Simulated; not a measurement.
# Au6Mg3, a composed functional: a self-consistent calculation at fixed positions

Program: an electronic-structure code (development build), plane waves with its own PAW datasets. The cell is a known structure type with other elements put in, at an estimated volume. It was generated, and needn't be a real material.

## Input

Lengths are in Å, energies in eV and positions fractional. Keys for the starting density, mixing and convergence are left out.

```yaml
crystal:
  lattice:
    - [3.485617, 6.037265, 0.0]
    - [-3.485617, 6.037265, 0.0]
    - [0.0, 0.0, 3.684151]
  atoms:
    - { symbol: Au, position: [0.2636, 0.7364, 0.0] }
    - { symbol: Au, position: [0.7364, 0.0, 0.0] }
    - { symbol: Au, position: [0.0, 0.2636, 0.0] }
    - { symbol: Au, position: [0.6062, 0.3938, 0.5] }
    - { symbol: Au, position: [0.3938, 0.0, 0.5] }
    - { symbol: Au, position: [0.0, 0.6062, 0.5] }
    - { symbol: Mg, position: [0.33333, 0.33334, 0.0] }
    - { symbol: Mg, position: [0.66667, 0.66666, 0.0] }
    - { symbol: Mg, position: [0.0, 0.0, 0.5] }
kpoints:
  mp_grid: { grid: [2, 2, 3], shift: [0, 0, 0] }
magnetization:
  spin_polarized: false
scf:
  occupations: { method: fermi_dirac }
hamiltonian:
  pseudopotentials: { kind: paw }
  xc:
    exchange: pbe
    correlation: pbe
    exx: { coeff: 0.191, omega: 0.305 }
basis:
  ecutwfc: 420
```

## Result

The hybrid ran on the mesh above. Its free energy and density were then corrected to a 3×3×5 mesh, by adding the change that a PBE run showed between the two meshes.

- Free energy: -84684.0521 eV per cell, -9409.3391 eV per atom (its zero depends on the PAW datasets)
- Valence electrons: 144
- k-points at the start of the run: 4
- Spin: not polarised

Electrons near each atom are the smooth valence density's integral over a sphere (radii in Å: Au 1.40, Mg 1.40). The spheres may overlap, only waves up to 11 Å⁻¹ are summed, and the values aren't ionic charges.

| Atom | Electrons |
|---|---|
| Au 1 | 17.95 |
| Au 2 | 17.95 |
| Au 3 | 17.95 |
| Au 4 | 17.84 |
| Au 5 | 17.84 |
| Au 6 | 17.84 |
| Mg 7 | 9.26 |
| Mg 8 | 9.26 |
| Mg 9 | 9.54 |

Long-wave Fourier components of the smooth valence density, as its integral over the cell times exp(-iG·r), in electrons:

| h k l | d, Å | Re | Im |
|---|---|---|---|
| 1 1 0 | 6.037 | 4.33 | 0.00 |
| 0 1 0 | 6.037 | 4.33 | 0.00 |
| 1 0 0 | 6.037 | 4.33 | 0.00 |
| 0 0 1 | 3.684 | 7.68 | 0.00 |
| 2 1 0 | 3.486 | -10.2 | 0.61 |
| 1 2 0 | 3.486 | -10.2 | -0.61 |
| 1 -1 0 | 3.486 | -10.2 | -0.61 |
| 1 1 1 | 3.145 | 2.58 | 0.00 |
| 1 1 -1 | 3.145 | 2.58 | 0.00 |
| 0 1 1 | 3.145 | 2.58 | 0.00 |
| 0 1 -1 | 3.145 | 2.58 | 0.00 |
| 1 0 1 | 3.145 | 2.58 | 0.00 |
| 1 0 -1 | 3.145 | 2.58 | 0.00 |
| 2 2 0 | 3.019 | 5.91 | 0.00 |

This state isn't known to be the ground state.
